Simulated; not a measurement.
# La2NiO4, r2SCAN +U: a self-consistent calculation at fixed positions

Program: an electronic-structure code (development build), plane waves with its own PAW datasets. The cell matches entry 1533571 of the Crystallography Open Database, at 0.991 times its volume per atom.

## Input

Lengths are in Å, energies in eV and positions fractional. Keys for the starting density, mixing and convergence are left out.

```yaml
crystal:
  lattice:
    - [-1.93643266, 1.93643266, 6.35767887]
    - [1.93643266, -1.93643266, 6.35767887]
    - [1.93643266, 1.93643266, -6.35767887]
  atoms:
    - { symbol: La, position: [0.3618, 0.3618, 0.0] }
    - { symbol: La, position: [0.6382, 0.6382, 0.0] }
    - { symbol: Ni, position: [0.0, 0.0, 0.0] }
    - { symbol: O, position: [0.5, 0.0, 0.5] }
    - { symbol: O, position: [0.0, 0.5, 0.5] }
    - { symbol: O, position: [0.175, 0.175, 0.0] }
    - { symbol: O, position: [0.825, 0.825, 0.0] }
kpoints:
  mp_grid: { grid: [5, 5, 7], shift: [0.0, 0.0, 0.5] }
magnetization:
  spin_polarized: true
scf:
  occupations: { method: fermi_dirac }
hamiltonian:
  pseudopotentials: { kind: paw }
  xc: r2scan
  hubbard:
    projectors: all-electron-ortho-atomic
    sites: [{ species: Ni, l: d, u_eff: 2.07 }]
basis:
  ecutwfc: 500
```

## Result

- Free energy: -20658.6912 eV per cell, -2951.2416 eV per atom (its zero depends on the PAW datasets)
- Energy extrapolated to zero smearing: -20658.6875 eV per cell
- Valence electrons: 64
- k-points at the start of the run: 54
- Spin: collinear
- Total spin moment of the cell: about 2.0 μB

Electrons near each atom are the smooth valence density's integral over a sphere (radii in Å: La 1.40, Ni 1.38, O 0.95). The spheres may overlap, only waves up to 11 Å⁻¹ are summed, and the values aren't ionic charges. The spin moments are the program's own, from other spheres that don't overlap.

| Atom | Electrons | Spin moment, μB |
|---|---|---|
| La 1 | 8.15 | 0.00 |
| La 2 | 8.15 | 0.00 |
| Ni 3 | 18.20 | 1.65 |
| O 4 | 5.80 | 0.08 |
| O 5 | 5.80 | 0.08 |
| O 6 | 5.65 | 0.05 |
| O 7 | 5.65 | 0.05 |

Eigenvalues of the Hubbard occupation matrices (spin up; spin down):

- Ni 3 3d: 0.99 0.99 0.99 0.99 0.99; 0.14 0.19 0.99 0.99 0.99

Long-wave Fourier components of the smooth valence density, as its integral over the cell times exp(-iG·r), in electrons:

| h k l | d, Å | Re | Im |
|---|---|---|---|
| 1 1 -1 | 6.358 | 18.6 | 0.00 |
| 0 1 -1 | 3.705 | 12.3 | 0.00 |
| 0 1 0 | 3.705 | 12.3 | 0.00 |
| 1 0 0 | 3.705 | 12.3 | 0.00 |
| 1 0 -1 | 3.705 | 12.3 | 0.00 |
| 2 2 -2 | 3.179 | 12.1 | 0.00 |
| 1 2 -2 | 2.859 | 10.8 | 0.00 |
| 1 2 -1 | 2.859 | 10.8 | 0.00 |
| 2 1 -1 | 2.859 | 10.8 | 0.00 |
| 2 1 -2 | 2.859 | 10.8 | 0.00 |
| 0 0 1 | 2.739 | 19.7 | 0.00 |
| 1 -1 0 | 2.739 | 19.7 | 0.00 |
| 0 2 -1 | 2.515 | -1.39 | 0.00 |
| 1 1 0 | 2.515 | -1.39 | 0.00 |

This state isn't known to be the ground state.
